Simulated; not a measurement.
# PdCoO2, a composed functional: a self-consistent calculation at fixed positions

Program: an electronic-structure code (development build), plane waves with its own PAW datasets. The cell matches entry 4515175 of the Crystallography Open Database, at 0.996 times its volume per atom.

## Input

Lengths are in Å, energies in eV and positions fractional. Keys for the starting density, mixing and convergence are left out.

```yaml
crystal:
  lattice:
    - [1.420376, 2.460162, 0.0]
    - [-1.420376, 2.460162, 0.0]
    - [0.0, -1.640108, 5.951103]
  atoms:
    - { symbol: Pd, position: [0.0, 0.0, 0.0] }
    - { symbol: Co, position: [0.5, 0.5, 0.5] }
    - { symbol: O, position: [0.11215, 0.11215, 0.33645] }
    - { symbol: O, position: [0.88785, 0.88785, 0.66355] }
kpoints:
  mp_grid: { grid: [5, 5, 2], shift: [0, 0, 0] }
magnetization:
  spin_polarized: false
scf:
  occupations: { method: fermi_dirac, width: 0.0344 }
hamiltonian:
  pseudopotentials: { kind: paw }
  xc: { preset: r2scan0, exx: 0.187 }
basis:
  ecutwfc: 500
```

## Result

The hybrid ran on the mesh above. Its free energy and density were then corrected to a 7×7×3 mesh, by adding the change that an r2SCAN run showed between the two meshes.

- Free energy: -13250.2225 eV per cell, -3312.5556 eV per atom (its zero depends on the PAW datasets)
- Valence electrons: 47
- k-points at the start of the run: 18
- Spin: not polarised

Electrons near each atom are the smooth valence density's integral over a sphere (radii in Å: Pd 1.40, Co 1.39, O 0.95). The spheres may overlap, only waves up to 11 Å⁻¹ are summed, and the values aren't ionic charges.

| Atom | Electrons |
|---|---|
| Pd 1 | 17.42 |
| Co 2 | 17.88 |
| O 3 | 5.81 |
| O 4 | 5.81 |

Long-wave Fourier components of the smooth valence density, as its integral over the cell times exp(-iG·r), in electrons:

| h k l | d, Å | Re | Im |
|---|---|---|---|
| 0 0 1 | 5.951 | -5.28 | 0.00 |
| 0 0 2 | 2.976 | 19.9 | 0.00 |
| 1 1 -1 | 2.437 | 4.16 | 0.00 |
| 0 1 0 | 2.437 | 4.20 | 0.00 |
| 1 0 0 | 2.437 | 4.20 | 0.00 |
| 1 1 0 | 2.372 | 21.2 | 0.00 |
| 0 1 -1 | 2.372 | 21.3 | 0.00 |
| 1 0 -1 | 2.372 | 21.3 | 0.00 |
| 0 1 1 | 2.155 | 12.1 | 0.00 |
| 1 0 1 | 2.155 | 12.1 | 0.00 |
| 1 1 -2 | 2.155 | 12.0 | 0.00 |
| 0 1 -2 | 2.026 | -7.75 | 0.00 |
| 1 0 -2 | 2.026 | -7.75 | 0.00 |
| 1 1 1 | 2.026 | -7.79 | 0.00 |

This state isn't known to be the ground state.
